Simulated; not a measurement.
# Sb2Ca4, r2SCAN: a self-consistent calculation at fixed positions

Program: an electronic-structure code (development build), plane waves with its own PAW datasets. The cell is a slab in vacuum. It was generated, and needn't be a real material.

## Input

Lengths are in Å, energies in eV and positions fractional. Keys for the starting density, mixing and convergence are left out.

```yaml
crystal:
  lattice:
    - [8.614805, 0.0, 0.0]
    - [1.349153, 4.429105, 0.0]
    - [0.0, 0.0, 20.29744589]
  atoms:
    - { symbol: Sb, position: [0.862848, 0.11956, 0.5812281] }
    - { symbol: Ca, position: [0.777725, 0.647142, 0.48457082] }
    - { symbol: Ca, position: [0.362108, 0.331507, 0.4187719] }
    - { symbol: Ca, position: [0.087205, 0.471349, 0.55530137] }
    - { symbol: Ca, position: [0.055985, 0.987849, 0.44335714] }
    - { symbol: Sb, position: [0.402421, 0.79766, 0.53456831] }
kpoints:
  mp_grid: { grid: [3, 4, 1], shift: [0.0, 0.0, 0.0] }
magnetization:
  spin_polarized: false
scf:
  occupations: { method: fermi_dirac }
  lower_state_search: "off"
hamiltonian:
  pseudopotentials: { kind: paw }
  xc: r2scan
efield:
  axis: 3
  dipole_correction: true
basis:
  ecutwfc: 500
```

## Result

- Free energy: -20285.1621 eV per cell, -3380.8604 eV per atom (its zero depends on the PAW datasets)
- Energy extrapolated to zero smearing: -20285.0932 eV per cell
- Valence electrons: 70
- k-points at the start of the run: 7
- Spin: not polarised

Electrons near each atom are the smooth valence density's integral over a sphere (radii in Å: Sb 1.40, Ca 1.40). The spheres may overlap, only waves up to 11 Å⁻¹ are summed, and the values aren't ionic charges.

| Atom | Electrons |
|---|---|
| Sb 1 | 13.20 |
| Ca 2 | 8.45 |
| Ca 3 | 8.34 |
| Ca 4 | 8.50 |
| Ca 5 | 8.44 |
| Sb 6 | 13.05 |

Long-wave Fourier components of the smooth valence density, as its integral over the cell times exp(-iG·r), in electrons:

| h k l | d, Å | Re | Im |
|---|---|---|---|
| 0 0 1 | 20.297 | -64.1 | 4.72 |
| 0 0 2 | 10.149 | 48.6 | -8.48 |
| 1 0 0 | 8.241 | 9.61 | -3.10 |
| 1 0 1 | 7.636 | -13.7 | 7.09 |
| 1 0 -1 | 7.636 | -2.89 | -1.11 |
| 0 0 3 | 6.766 | -28.5 | 10.5 |
| 1 0 2 | 6.397 | 13.3 | -8.99 |
| 1 0 -2 | 6.397 | -3.65 | 3.80 |
| 1 0 3 | 5.229 | -8.15 | 7.62 |
| 1 0 -3 | 5.229 | 7.61 | -4.12 |
| 0 0 4 | 5.074 | 9.06 | -10.4 |
| 1 1 0 | 4.484 | 6.31 | -5.78 |
| 0 1 0 | 4.429 | 4.01 | 2.01 |
| 1 1 1 | 4.378 | -1.95 | 10.1 |

This state isn't known to be the ground state.
